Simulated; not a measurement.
# CaI2, PBE: a self-consistent calculation at fixed positions

Program: an electronic-structure code (development build), plane waves with its own PAW datasets. The cell is strained, with displaced atoms. It was generated, and needn't be a real material.

## Input

Lengths are in Å, energies in eV and positions fractional. Keys for the starting density, mixing and convergence are left out.

```yaml
crystal:
  lattice:
    - [2.371603, 3.898726, 0.061376]
    - [-2.201573, 3.800559, -0.001167]
    - [0.097165, 0.054005, 6.905572]
  atoms:
    - { symbol: Ca, position: [0.90295, 0.13726, 0.01766] }
    - { symbol: I, position: [0.364419, 0.34549, 0.231262] }
    - { symbol: I, position: [0.651191, 0.686503, 0.760812] }
kpoints:
  mp_grid: { grid: [5, 5, 3], shift: [0.0, 0.5, 0.0] }
magnetization:
  spin_polarized: false
scf:
  occupations: { method: fermi_dirac }
  lower_state_search: "off"
hamiltonian:
  pseudopotentials: { kind: paw }
  xc: pbe
basis:
  ecutwfc: 420
```

## Result

- Free energy: -16846.6964 eV per cell, -5615.5655 eV per atom (its zero depends on the PAW datasets)
- Energy extrapolated to zero smearing: -16846.6964 eV per cell
- Valence electrons: 44
- k-points at the start of the run: 38
- Spin: not polarised

Electrons near each atom are the smooth valence density's integral over a sphere (radii in Å: Ca 1.40, I 1.40). The spheres may overlap, only waves up to 11 Å⁻¹ are summed, and the values aren't ionic charges.

| Atom | Electrons |
|---|---|
| Ca 1 | 8.59 |
| I 2 | 15.24 |
| I 3 | 15.17 |

Long-wave Fourier components of the smooth valence density, as its integral over the cell times exp(-iG·r), in electrons:

| h k l | d, Å | Re | Im |
|---|---|---|---|
| 0 0 1 | 6.903 | 11.3 | -0.82 |
| 1 0 0 | 4.005 | -9.93 | 4.70 |
| 0 1 0 | 3.856 | -7.32 | -3.94 |
| 1 1 0 | 3.847 | -2.96 | -0.24 |
| 1 0 1 | 3.513 | -13.8 | 3.56 |
| 0 0 2 | 3.451 | -16.1 | -2.49 |
| 1 0 -1 | 3.418 | 20.8 | 2.87 |
| 0 1 -1 | 3.389 | 22.9 | -6.52 |
| 1 1 1 | 3.381 | 25.2 | -4.63 |
| 0 1 1 | 3.344 | -16.9 | -3.57 |
| 1 1 -1 | 3.339 | -14.8 | 2.80 |
| 1 0 2 | 2.656 | 13.0 | 1.97 |
| 0 1 -2 | 2.592 | 15.1 | -4.55 |
| 1 1 2 | 2.588 | 14.2 | -3.29 |

This state isn't known to be the ground state.
